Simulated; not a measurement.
# Ga4La2, PBE0: a self-consistent calculation at fixed positions

Program: an electronic-structure code (development build), plane waves with its own PAW datasets. The cell is a known structure type with other elements put in, then strained and with its atoms displaced. It was generated, and needn't be a real material.

## Input

Lengths are in Å, energies in eV and positions fractional. Keys for the starting density, mixing and convergence are left out.

```yaml
crystal:
  lattice:
    - [-0.003985, 3.954668, 4.081313]
    - [4.082838, 0.099778, 3.97755]
    - [4.178211, 3.946277, 0.004405]
  atoms:
    - { symbol: Ga, position: [0.605742, 0.64496, 0.630861] }
    - { symbol: Ga, position: [0.140026, 0.616561, 0.602903] }
    - { symbol: Ga, position: [0.631869, 0.601303, 0.136144] }
    - { symbol: Ga, position: [0.591995, 0.142372, 0.64936] }
    - { symbol: La, position: [0.973578, 0.010604, 5.8e-05] }
    - { symbol: La, position: [0.244642, 0.254021, 0.234387] }
kpoints:
  mp_grid: { grid: [2, 2, 2], shift: [0, 0, 0] }
magnetization:
  spin_polarized: false
scf:
  occupations: { method: fermi_dirac, width: 0.015 }
hamiltonian:
  pseudopotentials: { kind: paw }
  xc: pbe0
basis:
  ecutwfc: 420
```

## Result

The hybrid ran on the mesh above. Its free energy and density were then corrected to a 4×4×4 mesh, by adding the change that a PBE run showed between the two meshes.

- Free energy: -27644.3659 eV per cell, -4607.3943 eV per atom (its zero depends on the PAW datasets)
- Valence electrons: 74
- k-points at the start of the run: 8
- Spin: not polarised

Electrons near each atom are the smooth valence density's integral over a sphere (radii in Å: Ga 1.40, La 1.40). The spheres may overlap, only waves up to 11 Å⁻¹ are summed, and the values aren't ionic charges.

| Atom | Electrons |
|---|---|
| Ga 1 | 11.97 |
| Ga 2 | 12.01 |
| Ga 3 | 12.00 |
| Ga 4 | 12.03 |
| La 5 | 8.25 |
| La 6 | 8.28 |

Long-wave Fourier components of the smooth valence density, as its integral over the cell times exp(-iG·r), in electrons:

| h k l | d, Å | Re | Im |
|---|---|---|---|
| 1 0 0 | 4.682 | -11.2 | 6.65 |
| 1 1 1 | 4.679 | -8.44 | -8.84 |
| 0 0 1 | 4.665 | -7.92 | 8.35 |
| 0 1 0 | 4.523 | -10.2 | 6.69 |
| 0 1 1 | 4.131 | 2.21 | -0.97 |
| 1 1 0 | 4.025 | 0.42 | 0.53 |
| 1 0 1 | 3.899 | 2.09 | 0.18 |
| 1 0 -1 | 2.919 | 6.90 | 6.81 |
| 1 1 2 | 2.869 | 6.61 | 2.34 |
| 1 2 1 | 2.848 | 7.00 | 6.29 |
| 2 1 1 | 2.840 | 6.72 | 1.93 |
| 1 -1 0 | 2.803 | 6.79 | 0.00 |
| 0 1 -1 | 2.763 | 6.67 | -4.45 |
| 0 1 2 | 2.498 | 10.8 | 17.2 |

This state isn't known to be the ground state.
